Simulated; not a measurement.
# S8Lu4Cd2, PBE: a self-consistent calculation at fixed positions

Program: an electronic-structure code (development build), plane waves with its own PAW datasets. The cell is strained, with displaced atoms. It was generated, and needn't be a real material.

## Input

Lengths are in Å, energies in eV and positions fractional. Keys for the starting density, mixing and convergence are left out.

```yaml
crystal:
  lattice:
    - [-0.041411, 5.611277, 5.578008]
    - [5.620682, -0.033162, 5.569759]
    - [5.622984, 5.605331, -0.035464]
  atoms:
    - { symbol: S, position: [0.405581, 0.331761, 0.385359] }
    - { symbol: S, position: [0.383334, 0.848945, 0.885846] }
    - { symbol: S, position: [0.335744, 0.362706, 0.913621] }
    - { symbol: S, position: [0.892128, 0.33131, 0.88199] }
    - { symbol: S, position: [0.836222, 0.34994, 0.418922] }
    - { symbol: S, position: [0.887877, 0.875999, 0.861271] }
    - { symbol: S, position: [0.360691, 0.84013, 0.399291] }
    - { symbol: S, position: [0.873582, 0.856864, 0.365995] }
    - { symbol: Lu, position: [0.620654, 0.64671, 0.669442] }
    - { symbol: Lu, position: [0.084415, 0.652417, 0.624602] }
    - { symbol: Lu, position: [0.673563, 0.633055, 0.140485] }
    - { symbol: Lu, position: [0.663292, 0.113641, 0.653296] }
    - { symbol: Cd, position: [0.015438, 0.019983, 0.936504] }
    - { symbol: Cd, position: [0.255644, 0.203635, 0.27302] }
kpoints:
  mp_grid: { grid: [3, 3, 3], shift: [0.0, 0.5, 0.0] }
magnetization:
  spin_polarized: false
scf:
  occupations: { method: fermi_dirac }
  lower_state_search: "off"
hamiltonian:
  pseudopotentials: { kind: paw }
  xc: pbe
basis:
  ecutwfc: 420
```

## Result

- Free energy: -82671.6313 eV per cell, -5905.1165 eV per atom (its zero depends on the PAW datasets)
- Energy extrapolated to zero smearing: -82671.6278 eV per cell
- Valence electrons: 188
- k-points at the start of the run: 14
- Spin: not polarised

Electrons near each atom are the smooth valence density's integral over a sphere (radii in Å: S 1.32, Lu 1.40, Cd 1.40). The spheres may overlap, only waves up to 11 Å⁻¹ are summed, and the values aren't ionic charges.

| Atom | Electrons |
|---|---|
| S 1 | 5.22 |
| S 2 | 5.45 |
| S 3 | 5.32 |
| S 4 | 5.64 |
| S 5 | 5.52 |
| S 6 | 5.70 |
| S 7 | 5.45 |
| S 8 | 5.31 |
| Lu 9 | 22.85 |
| Lu 10 | 22.78 |
| Lu 11 | 22.73 |
| Lu 12 | 22.97 |
| Cd 13 | 19.23 |
| Cd 14 | 18.86 |

Long-wave Fourier components of the smooth valence density, as its integral over the cell times exp(-iG·r), in electrons:

| h k l | d, Å | Re | Im |
|---|---|---|---|
| 1 0 0 | 6.510 | -1.72 | 23.2 |
| 0 0 1 | 6.501 | -12.1 | 26.4 |
| 0 1 0 | 6.497 | -0.49 | 17.6 |
| 1 1 1 | 6.447 | -19.4 | -4.46 |
| 0 1 1 | 5.642 | -7.33 | 4.00 |
| 1 0 1 | 5.625 | -10.1 | 8.08 |
| 1 1 0 | 5.591 | -5.36 | -6.60 |
| 1 -1 0 | 3.997 | 31.9 | -7.69 |
| 1 0 -1 | 3.987 | 30.1 | -6.09 |
| 0 1 -1 | 3.975 | 27.7 | -8.31 |
| 1 1 2 | 3.970 | 33.0 | 21.5 |
| 1 2 1 | 3.956 | 30.8 | 10.5 |
| 2 1 1 | 3.956 | 24.6 | -18.9 |
| 1 -1 -1 | 3.411 | 49.7 | 34.6 |

This state isn't known to be the ground state.
